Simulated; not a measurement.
# Sc4Os4Si4, r2SCAN: a self-consistent calculation at fixed positions

Program: an electronic-structure code (development build), plane waves with its own PAW datasets. The cell is a known structure type with other elements put in, then strained and with its atoms displaced. It was generated, and needn't be a real material.

## Input

Lengths are in Å, energies in eV and positions fractional. Keys for the starting density, mixing and convergence are left out.

```yaml
crystal:
  lattice:
    - [6.589631, 0.010078, 0.024544]
    - [0.00635, 4.158893, 0.01194]
    - [0.02666, 0.020583, 6.995738]
  atoms:
    - { symbol: Sc, position: [0.018594, 0.262688, 0.175361] }
    - { symbol: Sc, position: [0.486916, 0.748864, 0.678889] }
    - { symbol: Sc, position: [0.520888, 0.245224, 0.312554] }
    - { symbol: Sc, position: [0.978126, 0.726556, 0.824722] }
    - { symbol: Os, position: [0.14858, 0.244073, 0.541617] }
    - { symbol: Os, position: [0.350988, 0.777939, 0.071918] }
    - { symbol: Os, position: [0.647847, 0.278805, 0.93458] }
    - { symbol: Os, position: [0.861019, 0.752735, 0.44504] }
    - { symbol: Si, position: [0.770683, 0.249693, 0.621996] }
    - { symbol: Si, position: [0.736906, 0.73994, 0.133202] }
    - { symbol: Si, position: [0.274836, 0.25569, 0.884778] }
    - { symbol: Si, position: [0.219093, 0.738434, 0.375945] }
kpoints:
  mp_grid: { grid: [3, 4, 3], shift: [0.0, 0.0, 0.0] }
magnetization:
  spin_polarized: false
scf:
  occupations: { method: fermi_dirac, width: 0.0147 }
  lower_state_search: "off"
hamiltonian:
  pseudopotentials: { kind: paw }
  xc: r2scan
basis:
  ecutwfc: 500
```

## Result

- Free energy: -56717.8249 eV per cell, -4726.4854 eV per atom (its zero depends on the PAW datasets)
- Energy extrapolated to zero smearing: -56717.8214 eV per cell
- Valence electrons: 124
- k-points at the start of the run: 19
- Spin: not polarised

Electrons near each atom are the smooth valence density's integral over a sphere (radii in Å: Sc 1.40, Os 1.40, Si 1.40). The spheres may overlap, only waves up to 11 Å⁻¹ are summed, and the values aren't ionic charges.

| Atom | Electrons |
|---|---|
| Sc 1 | 9.74 |
| Sc 2 | 9.62 |
| Sc 3 | 9.68 |
| Sc 4 | 9.65 |
| Os 5 | 15.09 |
| Os 6 | 15.12 |
| Os 7 | 15.11 |
| Os 8 | 15.20 |
| Si 9 | 3.97 |
| Si 10 | 3.91 |
| Si 11 | 3.82 |
| Si 12 | 4.19 |

Long-wave Fourier components of the smooth valence density, as its integral over the cell times exp(-iG·r), in electrons:

| h k l | d, Å | Re | Im |
|---|---|---|---|
| 0 0 1 | 6.995 | -0.47 | -2.20 |
| 1 0 0 | 6.590 | 0.88 | 0.14 |
| 1 0 1 | 4.815 | -18.1 | -0.11 |
| 1 0 -1 | 4.779 | -12.3 | 1.24 |
| 0 1 0 | 4.159 | -1.44 | -0.08 |
| 0 1 1 | 3.584 | -7.63 | -2.54 |
| 0 1 -1 | 3.566 | 4.68 | 1.74 |
| 1 1 0 | 3.522 | -1.60 | -2.53 |
| 1 -1 0 | 3.512 | -1.21 | -3.88 |
| 0 0 2 | 3.498 | 13.0 | 0.40 |
| 2 0 0 | 3.295 | 10.4 | -0.12 |
| 1 1 1 | 3.157 | 22.1 | -1.74 |
| 1 -1 -1 | 3.140 | -25.1 | -3.47 |
| 1 -1 1 | 3.138 | -23.2 | -1.82 |

This state isn't known to be the ground state.
